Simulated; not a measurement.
# Ru2F6, PBE: a self-consistent calculation at fixed positions

Program: an electronic-structure code (development build), plane waves with its own PAW datasets. The cell is strained, with displaced atoms. It was generated, and needn't be a real material.

## Input

Lengths are in Å, energies in eV and positions fractional. Keys for the starting density, mixing and convergence are left out.

```yaml
crystal:
  lattice:
    - [0.006509, -2.791156, 4.01456]
    - [2.243759, -1.563192, -3.976295]
    - [3.110949, 1.572873, 3.991462]
  atoms:
    - { symbol: Ru, position: [0.977126, 0.962818, 0.004589] }
    - { symbol: Ru, position: [0.489132, 0.511569, 0.509338] }
    - { symbol: F, position: [0.397502, 0.908136, 0.788356] }
    - { symbol: F, position: [0.108362, 0.2536, 0.756632] }
    - { symbol: F, position: [0.775636, 0.616572, 0.719575] }
    - { symbol: F, position: [0.584567, 0.11243, 0.244415] }
    - { symbol: F, position: [0.893185, 0.763729, 0.262077] }
    - { symbol: F, position: [0.276958, 0.418404, 0.24172] }
kpoints:
  mp_grid: { grid: [5, 5, 4], shift: [0.0, 0.5, 0.0] }
magnetization:
  spin_polarized: false
scf:
  occupations: { method: fermi_dirac }
  lower_state_search: "off"
hamiltonian:
  pseudopotentials: { kind: paw }
  xc: pbe
basis:
  ecutwfc: 420
```

## Result

- Free energy: -16602.2099 eV per cell, -2075.2762 eV per atom (its zero depends on the PAW datasets)
- Energy extrapolated to zero smearing: -16602.0852 eV per cell
- Valence electrons: 74
- k-points at the start of the run: 51
- Spin: not polarised

Electrons near each atom are the smooth valence density's integral over a sphere (radii in Å: Ru 1.40, F 0.96). The spheres may overlap, only waves up to 11 Å⁻¹ are summed, and the values aren't ionic charges.

| Atom | Electrons |
|---|---|
| Ru 1 | 15.83 |
| Ru 2 | 15.92 |
| F 3 | 6.77 |
| F 4 | 6.76 |
| F 5 | 6.81 |
| F 6 | 6.75 |
| F 7 | 6.84 |
| F 8 | 6.74 |

Long-wave Fourier components of the smooth valence density, as its integral over the cell times exp(-iG·r), in electrons:

| h k l | d, Å | Re | Im |
|---|---|---|---|
| 0 0 1 | 4.535 | 0.67 | 0.08 |
| 1 0 0 | 4.067 | -0.80 | 0.23 |
| 0 1 0 | 4.028 | 0.00 | 3.91 |
| 1 -1 1 | 3.994 | -2.40 | -1.63 |
| 1 0 1 | 3.607 | 22.3 | 1.22 |
| 1 -1 0 | 3.589 | 24.3 | -0.83 |
| 0 1 -1 | 3.560 | 25.0 | 1.20 |
| 1 0 -1 | 2.660 | 13.4 | -1.75 |
| 0 1 1 | 2.657 | 16.7 | 0.23 |
| 1 -1 2 | 2.626 | 13.1 | -2.75 |
| 1 1 0 | 2.450 | 0.77 | 4.71 |
| 2 -1 1 | 2.444 | 3.71 | 1.72 |
| 1 -2 1 | 2.413 | -0.82 | -2.73 |
| 1 -1 -1 | 2.295 | -1.45 | 0.01 |

This state isn't known to be the ground state.
